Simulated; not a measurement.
# Nb2O10P2, PBE: a self-consistent calculation at fixed positions

Program: an electronic-structure code (development build), plane waves with its own PAW datasets. The cell matches entry 1517725 of the Crystallography Open Database, at 1.010 times its volume per atom.

## Input

Lengths are in Å, energies in eV and positions fractional. Keys for the starting density, mixing and convergence are left out.

```yaml
crystal:
  lattice:
    - [6.42586, 0.0, 0.0]
    - [0.0, 6.42586, 0.0]
    - [0.0, 0.0, 4.133468]
  atoms:
    - { symbol: Nb, position: [0.25, 0.25, 0.7815] }
    - { symbol: Nb, position: [0.75, 0.75, 0.2185] }
    - { symbol: O, position: [0.25, 0.25, 0.2048] }
    - { symbol: O, position: [0.75, 0.75, 0.7952] }
    - { symbol: P, position: [0.25, 0.75, 0.5] }
    - { symbol: P, position: [0.75, 0.25, 0.5] }
    - { symbol: O, position: [0.75, 0.4445, 0.2869] }
    - { symbol: O, position: [0.0555, 0.75, 0.2869] }
    - { symbol: O, position: [0.75, 0.0555, 0.2869] }
    - { symbol: O, position: [0.4445, 0.75, 0.2869] }
    - { symbol: O, position: [0.25, 0.5555, 0.7131] }
    - { symbol: O, position: [0.5555, 0.25, 0.7131] }
    - { symbol: O, position: [0.25, 0.9445, 0.7131] }
    - { symbol: O, position: [0.9445, 0.25, 0.7131] }
kpoints:
  mp_grid: { grid: [3, 3, 4], shift: [0.5, 0.5, 0.0] }
magnetization:
  spin_polarized: false
scf:
  occupations: { method: fermi_dirac }
  lower_state_search: "off"
hamiltonian:
  pseudopotentials: { kind: paw }
  xc: pbe
basis:
  ecutwfc: 420
```

## Result

- Free energy: -16300.0113 eV per cell, -1164.2865 eV per atom (its zero depends on the PAW datasets)
- Energy extrapolated to zero smearing: -16300.0113 eV per cell
- Valence electrons: 96
- k-points at the start of the run: 9
- Spin: not polarised

Electrons near each atom are the smooth valence density's integral over a sphere (radii in Å: Nb 1.40, O 0.95, P 1.39). The spheres may overlap, only waves up to 11 Å⁻¹ are summed, and the values aren't ionic charges.

| Atom | Electrons |
|---|---|
| Nb 1 | 12.21 |
| Nb 2 | 12.21 |
| O 3 | 5.75 |
| O 4 | 5.75 |
| P 5 | 9.87 |
| P 6 | 9.87 |
| O 7 | 5.96 |
| O 8 | 5.96 |
| O 9 | 5.96 |
| O 10 | 5.96 |
| O 11 | 5.96 |
| O 12 | 5.96 |
| O 13 | 5.96 |
| O 14 | 5.96 |

Long-wave Fourier components of the smooth valence density, as its integral over the cell times exp(-iG·r), in electrons:

| h k l | d, Å | Re | Im |
|---|---|---|---|
| 1 1 0 | 4.544 | -8.71 | 0.00 |
| 1 -1 0 | 4.544 | 8.71 | 0.00 |
| 0 0 1 | 4.133 | -8.21 | 0.00 |
| 0 1 1 | 3.476 | 18.0 | 0.00 |
| 0 1 -1 | 3.476 | -18.0 | 0.00 |
| 1 0 1 | 3.476 | 18.0 | 0.00 |
| 1 0 -1 | 3.476 | -18.0 | 0.00 |
| 0 2 0 | 3.213 | -31.1 | 0.00 |
| 2 0 0 | 3.213 | -31.1 | 0.00 |
| 1 1 1 | 3.058 | -11.2 | 0.00 |
| 1 1 -1 | 3.058 | -11.2 | 0.00 |
| 1 -1 1 | 3.058 | 11.2 | 0.00 |
| 1 -1 -1 | 3.058 | 11.2 | 0.00 |
| 0 2 1 | 2.537 | -1.71 | 0.00 |

This state isn't known to be the ground state.
